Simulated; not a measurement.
# I6Cs2Pd, r2SCAN: a self-consistent calculation at fixed positions

Program: an electronic-structure code (development build), plane waves with its own PAW datasets. The cell is a known structure type with other elements put in, then strained and with its atoms displaced. It was generated, and needn't be a real material.

## Input

Lengths are in Å, energies in eV and positions fractional. Keys for the starting density, mixing and convergence are left out.

```yaml
crystal:
  lattice:
    - [-4.382544, 4.383611, 4.836478]
    - [4.38224, -4.381346, 4.834151]
    - [4.386531, 4.385333, -4.834426]
  atoms:
    - { symbol: I, position: [0.311887, 0.33405, 0.971975] }
    - { symbol: I, position: [0.668862, 0.637226, 0.997021] }
    - { symbol: I, position: [0.181881, 0.177275, 0.39173] }
    - { symbol: I, position: [0.199319, 0.793173, 0.016673] }
    - { symbol: I, position: [0.822062, 0.843881, 0.642037] }
    - { symbol: I, position: [0.790421, 0.211076, 0.001259] }
    - { symbol: Cs, position: [0.752894, 0.259777, 0.497686] }
    - { symbol: Cs, position: [0.249771, 0.748967, 0.499307] }
    - { symbol: Pd, position: [0.983936, 0.994051, 0.005662] }
kpoints:
  mp_grid: { grid: [3, 3, 3], shift: [0.0, 0.0, 0.0] }
magnetization:
  spin_polarized: false
scf:
  occupations: { method: fermi_dirac }
  lower_state_search: "off"
hamiltonian:
  pseudopotentials: { kind: paw }
  xc: r2scan
basis:
  ecutwfc: 500
```

## Result

- Free energy: -63532.2873 eV per cell, -7059.1430 eV per atom (its zero depends on the PAW datasets)
- Energy extrapolated to zero smearing: -63532.2504 eV per cell
- Valence electrons: 138
- k-points at the start of the run: 14
- Spin: not polarised

Electrons near each atom are the smooth valence density's integral over a sphere (radii in Å: I 1.40, Cs 1.40, Pd 1.40). The spheres may overlap, only waves up to 11 Å⁻¹ are summed, and the values aren't ionic charges.

| Atom | Electrons |
|---|---|
| I 1 | 14.97 |
| I 2 | 14.96 |
| I 3 | 15.25 |
| I 4 | 15.14 |
| I 5 | 15.34 |
| I 6 | 15.16 |
| Cs 7 | 6.68 |
| Cs 8 | 6.68 |
| Pd 9 | 17.80 |

Long-wave Fourier components of the smooth valence density, as its integral over the cell times exp(-iG·r), in electrons:

| h k l | d, Å | Re | Im |
|---|---|---|---|
| 1 0 0 | 6.497 | 24.5 | 0.92 |
| 1 0 -1 | 6.496 | 20.7 | 4.60 |
| 0 1 0 | 6.496 | 21.1 | -2.07 |
| 0 1 -1 | 6.495 | 11.5 | 1.90 |
| 0 0 1 | 6.203 | 40.8 | 2.70 |
| 1 -1 0 | 6.198 | 36.0 | 0.34 |
| 1 1 -1 | 4.835 | 46.2 | 5.30 |
| 1 -1 1 | 4.385 | 6.75 | 3.66 |
| 1 -1 -1 | 4.384 | 11.9 | -6.62 |
| 1 1 0 | 3.814 | 20.9 | 1.35 |
| 1 1 -2 | 3.813 | 17.8 | 3.20 |
| 2 0 -1 | 3.813 | 12.8 | 2.23 |
| 0 2 -1 | 3.812 | 17.8 | -0.84 |
| 1 0 1 | 3.636 | -11.7 | 2.02 |

This state isn't known to be the ground state.
